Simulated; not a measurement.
# OH2, PBE: a self-consistent calculation at fixed positions

Program: an electronic-structure code (development build), plane waves with its own PAW datasets. The system is an isolated atom, molecule or cluster in a periodic box.

## Input

Lengths are in Å, energies in eV and positions fractional. Keys for the starting density, mixing and convergence are left out.

```yaml
crystal:
  lattice:
    - [11.805495, 0.0, 0.0]
    - [0.0, 12.547941, 0.0]
    - [0.0, 0.0, 11.665538]
  atoms:
    - { symbol: O, position: [0.529219917, 0.504237885, 0.475913575] }
    - { symbol: H, position: [0.529728483, 0.442446157, 0.524086425] }
    - { symbol: H, position: [0.470271517, 0.557553843, 0.503564252] }
kpoints:
  mp_grid: { grid: [1, 1, 1], shift: [0.0, 0.0, 0.0] }
magnetization:
  spin_polarized: false
scf:
  occupations: { method: fermi_dirac }
  lower_state_search: "off"
hamiltonian:
  pseudopotentials: { kind: paw }
  xc: pbe
basis:
  ecutwfc: 420
```

## Result

- Free energy: -599.1354 eV per cell, -199.7118 eV per atom (its zero depends on the PAW datasets)
- Energy extrapolated to zero smearing: -599.1354 eV per cell
- Valence electrons: 8
- k-points at the start of the run: 1
- Spin: not polarised

Electrons near each atom are the smooth valence density's integral over a sphere (radii in Å: O 0.95, H 0.66). The spheres may overlap, only waves up to 11 Å⁻¹ are summed, and the values aren't ionic charges.

| Atom | Electrons |
|---|---|
| O 1 | 5.92 |
| H 2 | 1.07 |
| H 3 | 0.92 |

Long-wave Fourier components of the smooth valence density, as its integral over the cell times exp(-iG·r), in electrons:

| h k l | d, Å | Re | Im |
|---|---|---|---|
| 0 1 0 | 12.548 | -7.74 | 0.17 |
| 1 0 0 | 11.806 | -7.66 | 1.18 |
| 0 0 1 | 11.665 | -7.70 | -0.86 |
| 1 1 0 | 8.598 | 7.44 | -1.31 |
| 1 -1 0 | 8.598 | 7.39 | -0.99 |
| 0 1 1 | 8.544 | 7.49 | 0.67 |
| 0 1 -1 | 8.544 | 7.41 | -1.02 |
| 1 0 1 | 8.298 | 7.52 | -0.31 |
| 1 0 -1 | 8.298 | 7.22 | -1.95 |
| 1 1 1 | 6.921 | -7.35 | 0.47 |
| 1 1 -1 | 6.921 | -6.98 | 2.07 |
| 1 -1 1 | 6.921 | -7.22 | 0.12 |
| 1 -1 -1 | 6.921 | -7.00 | 1.77 |
| 0 2 0 | 6.274 | 7.03 | -0.33 |

This state isn't known to be the ground state.
